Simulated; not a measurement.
# HgY, a composed functional: a self-consistent calculation at fixed positions

Program: an electronic-structure code (development build), plane waves with its own PAW datasets. The cell matches entry 1523310 of the Crystallography Open Database, at 1.046 times its volume per atom.

## Input

Lengths are in Å, energies in eV and positions fractional. Keys for the starting density, mixing and convergence are left out.

```yaml
crystal:
  lattice:
    - [3.737265, 0.0, 0.0]
    - [0.0, 3.737265, 0.0]
    - [0.0, 0.0, 3.737265]
  atoms:
    - { symbol: Hg, position: [0.0, 0.0, 0.0] }
    - { symbol: "Y", position: [0.5, 0.5, 0.5] }
kpoints:
  mp_grid: { grid: [5, 5, 5], shift: [0.5, 0.5, 0.5] }
magnetization:
  spin_polarized: false
scf:
  occupations: { method: fermi_dirac, width: 0.0952 }
  lower_state_search: "off"
hamiltonian:
  pseudopotentials: { kind: paw }
  xc:
    exchange: { pbe: { weight: 1.0, kappa: 0.497, mu: 0.1387 } }
    correlation: pbesol
basis:
  ecutwfc: 420
```

## Result

- Free energy: -17490.0669 eV per cell, -8745.0334 eV per atom (its zero depends on the PAW datasets)
- Energy extrapolated to zero smearing: -17490.0387 eV per cell
- Valence electrons: 31
- k-points at the start of the run: 10
- Spin: not polarised

Electrons near each atom are the smooth valence density's integral over a sphere (radii in Å: Hg 1.40, Y 1.40). The spheres may overlap, only waves up to 11 Å⁻¹ are summed, and the values aren't ionic charges.

| Atom | Electrons |
|---|---|
| Hg 1 | 18.66 |
| Y 2 | 8.77 |

Long-wave Fourier components of the smooth valence density, as its integral over the cell times exp(-iG·r), in electrons:

| h k l | d, Å | Re | Im |
|---|---|---|---|
| 0 0 1 | 3.737 | 8.16 | 0.00 |
| 0 1 0 | 3.737 | 8.16 | 0.00 |
| 1 0 0 | 3.737 | 8.16 | 0.00 |
| 0 1 1 | 2.643 | 15.5 | 0.00 |
| 0 1 -1 | 2.643 | 15.5 | 0.00 |
| 1 0 1 | 2.643 | 15.5 | 0.00 |
| 1 0 -1 | 2.643 | 15.5 | 0.00 |
| 1 1 0 | 2.643 | 15.5 | 0.00 |
| 1 -1 0 | 2.643 | 15.5 | 0.00 |
| 1 1 1 | 2.158 | 5.22 | 0.00 |
| 1 1 -1 | 2.158 | 5.22 | 0.00 |
| 1 -1 1 | 2.158 | 5.22 | 0.00 |
| 1 -1 -1 | 2.158 | 5.22 | 0.00 |
| 0 0 2 | 1.869 | 9.31 | 0.00 |

This state isn't known to be the ground state.
